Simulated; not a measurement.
# Ag2Sc2O4Ge2Zr2Se2, PBE: a self-consistent calculation at fixed positions

Program: an electronic-structure code (development build), plane waves with its own PAW datasets. The cell is a stack of two films. It was generated, and needn't be a real material.

## Input

Lengths are in Å, energies in eV and positions fractional. Keys for the starting density, mixing and convergence are left out.

```yaml
crystal:
  lattice:
    - [3.374059, 0.007618, 0.023705]
    - [-0.022693, -10.098699, 0.005562]
    - [0.050162, -0.003951, 7.201545]
  atoms:
    - { symbol: Ag, position: [0.532499, 0.014781, 0.3512] }
    - { symbol: Ag, position: [0.529998, 0.528115, 0.07922] }
    - { symbol: Sc, position: [0.042829, 0.768094, 0.213249] }
    - { symbol: Sc, position: [0.037531, 0.268392, 0.201574] }
    - { symbol: O, position: [0.542572, 0.852571, 0.351101] }
    - { symbol: O, position: [0.514004, 0.345164, 0.073045] }
    - { symbol: O, position: [0.498389, 0.189236, 0.361632] }
    - { symbol: O, position: [0.516839, 0.687897, 0.063045] }
    - { symbol: Ge, position: [0.884038, 0.018531, 0.60073] }
    - { symbol: Ge, position: [0.378174, 0.025259, 0.811955] }
    - { symbol: Zr, position: [0.803972, 0.295735, 0.80627] }
    - { symbol: Zr, position: [0.342284, 0.766206, 0.598761] }
    - { symbol: Se, position: [0.836223, 0.648398, 0.813839] }
    - { symbol: Se, position: [0.332366, 0.413786, 0.599073] }
kpoints:
  mp_grid: { grid: [5, 2, 3], shift: [0.5, 0.5, 0.0] }
magnetization:
  spin_polarized: false
scf:
  occupations: { method: fermi_dirac }
  lower_state_search: "off"
hamiltonian:
  pseudopotentials: { kind: paw }
  xc: pbe
basis:
  ecutwfc: 420
```

## Result

- Free energy: -49613.3374 eV per cell, -3543.8098 eV per atom (its zero depends on the PAW datasets)
- Energy extrapolated to zero smearing: -49613.2207 eV per cell
- Valence electrons: 168
- k-points at the start of the run: 15
- Spin: not polarised

Electrons near each atom are the smooth valence density's integral over a sphere (radii in Å: Ag 1.40, Sc 1.40, O 0.95, Ge 1.40, Zr 1.40, Se 1.40). The spheres may overlap, only waves up to 11 Å⁻¹ are summed, and the values aren't ionic charges.

| Atom | Electrons |
|---|---|
| Ag 1 | 19.87 |
| Ag 2 | 19.59 |
| Sc 3 | 9.78 |
| Sc 4 | 9.80 |
| O 5 | 6.09 |
| O 6 | 5.85 |
| O 7 | 5.80 |
| O 8 | 6.05 |
| Ge 9 | 13.60 |
| Ge 10 | 13.11 |
| Zr 11 | 10.12 |
| Zr 12 | 10.22 |
| Se 13 | 15.28 |
| Se 14 | 15.11 |

Long-wave Fourier components of the smooth valence density, as its integral over the cell times exp(-iG·r), in electrons:

| h k l | d, Å | Re | Im |
|---|---|---|---|
| 0 1 0 | 10.099 | 2.62 | 2.48 |
| 0 0 1 | 7.201 | -3.33 | 2.99 |
| 0 1 1 | 5.866 | -33.6 | -1.72 |
| 0 1 -1 | 5.860 | -32.3 | 9.98 |
| 0 2 0 | 5.049 | 12.1 | -2.90 |
| 0 2 1 | 4.136 | -4.19 | -6.70 |
| 0 2 -1 | 4.132 | -14.4 | -22.9 |
| 0 0 2 | 3.600 | -16.9 | -11.2 |
| 0 1 2 | 3.393 | -15.0 | 33.0 |
| 0 1 -2 | 3.390 | -17.2 | -31.4 |
| 1 0 0 | 3.374 | -33.2 | 4.16 |
| 0 3 0 | 3.366 | 35.0 | -14.1 |
| 1 -1 0 | 3.204 | 3.94 | -1.01 |
| 1 1 0 | 3.196 | -2.93 | 2.55 |

This state isn't known to be the ground state.
